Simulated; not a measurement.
# Ta4Sn8, r2SCAN with spin-orbit coupling: a self-consistent calculation at fixed positions

Program: an electronic-structure code (development build), plane waves with its own PAW datasets. The cell is strained, with displaced atoms. It was generated, and needn't be a real material.

## Input

Lengths are in Å, energies in eV and positions fractional. Keys for the starting density, mixing and convergence are left out.

```yaml
crystal:
  lattice:
    - [0.001106, 5.447275, 0.002102]
    - [-0.001835, -2.720056, 9.274621]
    - [4.740133, 2.724601, 0.000396]
  atoms:
    - { symbol: Ta, position: [0.111257, 0.253406, 0.007777] }
    - { symbol: Ta, position: [0.868666, 0.751719, 0.952999] }
    - { symbol: Ta, position: [0.109326, 0.242564, 0.501183] }
    - { symbol: Ta, position: [0.368898, 0.761139, 0.499724] }
    - { symbol: Sn, position: [0.840555, 0.006834, 0.348752] }
    - { symbol: Sn, position: [0.155795, 0.004441, 0.679075] }
    - { symbol: Sn, position: [0.385452, 0.510831, 0.181178] }
    - { symbol: Sn, position: [0.082993, 0.495345, 0.83204] }
    - { symbol: Sn, position: [0.422597, 0.820888, 0.006272] }
    - { symbol: Sn, position: [0.616573, 0.155339, 0.969949] }
    - { symbol: Sn, position: [0.855827, 0.663002, 0.517091] }
    - { symbol: Sn, position: [0.662412, 0.328901, 0.520918] }
kpoints:
  mp_grid: { grid: [4, 2, 4], shift: [0.0, 0.5, 0.5] }
magnetization:
  noncollinear: true
  spin_orbit: true
scf:
  occupations: { method: gaussian, width: 0.0165 }
hamiltonian:
  pseudopotentials: { kind: paw_fr }
  xc: r2scan
basis:
  ecutwfc: 500
```

## Result

- Free energy: -87904.9818 eV per cell, -7325.4151 eV per atom (its zero depends on the PAW datasets)
- Energy extrapolated to zero smearing: -87904.9813 eV per cell
- Valence electrons: 164
- k-points at the start of the run: 16
- Spin: spinor wavefunctions, with every site's spin moment under 0.01 μB

Electrons near each atom are the smooth valence density's integral over a sphere (radii in Å: Ta 1.40, Sn 1.40). The spheres may overlap, only waves up to 11 Å⁻¹ are summed, and the values aren't ionic charges.

| Atom | Electrons |
|---|---|
| Ta 1 | 11.57 |
| Ta 2 | 11.70 |
| Ta 3 | 11.62 |
| Ta 4 | 11.59 |
| Sn 5 | 12.51 |
| Sn 6 | 12.58 |
| Sn 7 | 12.47 |
| Sn 8 | 12.46 |
| Sn 9 | 12.57 |
| Sn 10 | 12.50 |
| Sn 11 | 12.61 |
| Sn 12 | 12.48 |

Long-wave Fourier components of the smooth valence density, as its integral over the cell times exp(-iG·r), in electrons:

| h k l | d, Å | Re | Im |
|---|---|---|---|
| 0 1 0 | 9.276 | 1.25 | 0.21 |
| 0 0 1 | 4.740 | -1.59 | 7.23 |
| 0 2 0 | 4.638 | -17.0 | -3.48 |
| 1 0 1 | 4.578 | -2.90 | 7.81 |
| 1 -1 1 | 4.577 | 12.1 | 2.01 |
| 1 0 0 | 4.577 | 11.3 | -4.67 |
| 1 -1 0 | 4.575 | 1.41 | 12.3 |
| 0 1 -1 | 4.221 | -0.66 | 0.25 |
| 0 1 1 | 4.220 | -0.69 | 2.33 |
| 1 1 1 | 3.755 | -6.01 | -1.63 |
| 1 1 0 | 3.755 | 0.85 | -1.62 |
| 1 -2 1 | 3.753 | -0.12 | -9.32 |
| 1 -2 0 | 3.752 | -2.62 | 1.75 |
| 0 2 -1 | 3.315 | -0.55 | 2.69 |

This state isn't known to be the ground state.
